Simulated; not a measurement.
# Sn11O24, r2SCAN: a self-consistent calculation at fixed positions

Program: an electronic-structure code (development build), plane waves with its own PAW datasets. The cell is a crystal's, with a point defect. It was generated, and needn't be a real material.

## Input

Lengths are in Å, energies in eV and positions fractional. Keys for the starting density, mixing and convergence are left out.

```yaml
crystal:
  lattice:
    - [4.79058574, 4.79058574, 0.0]
    - [-4.79058574, 4.79058574, 0.0]
    - [0.0, 0.0, 9.48535977]
  atoms:
    - { symbol: Sn, position: [0.0, 0.0, 0.333333333] }
    - { symbol: Sn, position: [0.0, 0.0, 0.666666667] }
    - { symbol: Sn, position: [0.5, 0.5, 0.0] }
    - { symbol: Sn, position: [0.5, 0.5, 0.333333333] }
    - { symbol: Sn, position: [0.5, 0.5, 0.666666667] }
    - { symbol: Sn, position: [0.5, 0.0, 0.166666667] }
    - { symbol: Sn, position: [0.5, 0.0, 0.5] }
    - { symbol: Sn, position: [0.5, 0.0, 0.833333333] }
    - { symbol: Sn, position: [0.0, 0.5, 0.166666667] }
    - { symbol: Sn, position: [0.0, 0.5, 0.5] }
    - { symbol: Sn, position: [0.0, 0.5, 0.833333333] }
    - { symbol: O, position: [0.304, 0.0, 0.0], spin: 0.5 }
    - { symbol: O, position: [0.304, 0.0, 0.333333333] }
    - { symbol: O, position: [0.304, 0.0, 0.666666667] }
    - { symbol: O, position: [0.804, 0.5, 0.0] }
    - { symbol: O, position: [0.804, 0.5, 0.333333333] }
    - { symbol: O, position: [0.804, 0.5, 0.666666667] }
    - { symbol: O, position: [0.696, 0.0, 0.0], spin: 0.5 }
    - { symbol: O, position: [0.696, 0.0, 0.333333333] }
    - { symbol: O, position: [0.696, 0.0, 0.666666667] }
    - { symbol: O, position: [0.196, 0.5, 0.0] }
    - { symbol: O, position: [0.196, 0.5, 0.333333333] }
    - { symbol: O, position: [0.196, 0.5, 0.666666667] }
    - { symbol: O, position: [0.5, 0.696, 0.166666667] }
    - { symbol: O, position: [0.5, 0.696, 0.5] }
    - { symbol: O, position: [0.5, 0.696, 0.833333333] }
    - { symbol: O, position: [0.0, 0.196, 0.166666667], spin: 0.5 }
    - { symbol: O, position: [0.0, 0.196, 0.5] }
    - { symbol: O, position: [0.0, 0.196, 0.833333333], spin: 0.5 }
    - { symbol: O, position: [0.5, 0.304, 0.166666667] }
    - { symbol: O, position: [0.5, 0.304, 0.5] }
    - { symbol: O, position: [0.5, 0.304, 0.833333333] }
    - { symbol: O, position: [0.0, 0.804, 0.166666667], spin: 0.5 }
    - { symbol: O, position: [0.0, 0.804, 0.5] }
    - { symbol: O, position: [0.0, 0.804, 0.833333333], spin: 0.5 }
kpoints:
  mp_grid: { grid: [3, 3, 2], shift: [0.0, 0.0, 0.5] }
magnetization:
  spin_polarized: true
scf:
  occupations: { method: fermi_dirac }
hamiltonian:
  pseudopotentials: { kind: paw }
  xc: r2scan
basis:
  ecutwfc: 500
total_charge: -1
```

## Result

- Free energy: -80054.3739 eV per cell, -2287.2678 eV per atom (its zero depends on the PAW datasets)
- Energy extrapolated to zero smearing: -80054.2797 eV per cell
- Valence electrons: 299
- k-points at the start of the run: 4
- Spin: collinear

Electrons near each atom are the smooth valence density's integral over a sphere (radii in Å: Sn 1.40, O 0.95). The spheres may overlap, only waves up to 11 Å⁻¹ are summed, and the values aren't ionic charges. The spin moments are the program's own, from other spheres that don't overlap.

| Atom | Electrons | Spin moment, μB |
|---|---|---|
| Sn 1 | 12.66 | 0.00 |
| Sn 2 | 12.66 | 0.00 |
| Sn 3 | 12.66 | 0.00 |
| Sn 4 | 12.68 | 0.00 |
| Sn 5 | 12.68 | 0.00 |
| Sn 6 | 12.68 | -0.01 |
| Sn 7 | 12.68 | 0.00 |
| Sn 8 | 12.68 | -0.01 |
| Sn 9 | 12.69 | 0.00 |
| Sn 10 | 12.67 | 0.00 |
| Sn 11 | 12.69 | 0.00 |
| O 12 | 5.57 | 0.49 |
| O 13 | 5.81 | 0.01 |
| O 14 | 5.81 | 0.01 |
| O 15 | 5.81 | 0.02 |
| O 16 | 5.82 | 0.01 |
| O 17 | 5.82 | 0.01 |
| O 18 | 5.57 | 0.49 |
| O 19 | 5.81 | 0.01 |
| O 20 | 5.81 | 0.01 |
| O 21 | 5.81 | 0.02 |
| O 22 | 5.82 | 0.01 |
| O 23 | 5.82 | 0.01 |
| O 24 | 5.82 | 0.00 |
| O 25 | 5.82 | 0.00 |
| O 26 | 5.82 | 0.00 |
| O 27 | 5.59 | 0.43 |
| O 28 | 5.82 | 0.00 |
| O 29 | 5.59 | 0.43 |
| O 30 | 5.82 | 0.00 |
| O 31 | 5.82 | 0.00 |
| O 32 | 5.82 | 0.00 |
| O 33 | 5.59 | 0.43 |
| O 34 | 5.82 | 0.00 |
| O 35 | 5.59 | 0.43 |

Long-wave Fourier components of the smooth valence density, as its integral over the cell times exp(-iG·r), in electrons:

| h k l | d, Å | Re | Im |
|---|---|---|---|
| 0 0 1 | 9.485 | -12.8 | 0.00 |
| 0 1 0 | 6.775 | -12.0 | 0.00 |
| 1 0 0 | 6.775 | -11.9 | 0.00 |
| 0 1 1 | 5.513 | -11.2 | 0.00 |
| 0 1 -1 | 5.513 | -11.2 | 0.00 |
| 1 0 1 | 5.513 | -11.2 | 0.00 |
| 1 0 -1 | 5.513 | -11.2 | 0.00 |
| 1 1 0 | 4.791 | -10.6 | 0.00 |
| 1 -1 0 | 4.791 | -10.6 | 0.00 |
| 0 0 2 | 4.743 | -10.4 | 0.00 |
| 1 1 1 | 4.276 | -10.0 | 0.00 |
| 1 1 -1 | 4.276 | -10.0 | 0.00 |
| 1 -1 1 | 4.276 | -10.0 | 0.00 |
| 1 -1 -1 | 4.276 | -10.0 | 0.00 |

This state isn't known to be the ground state.
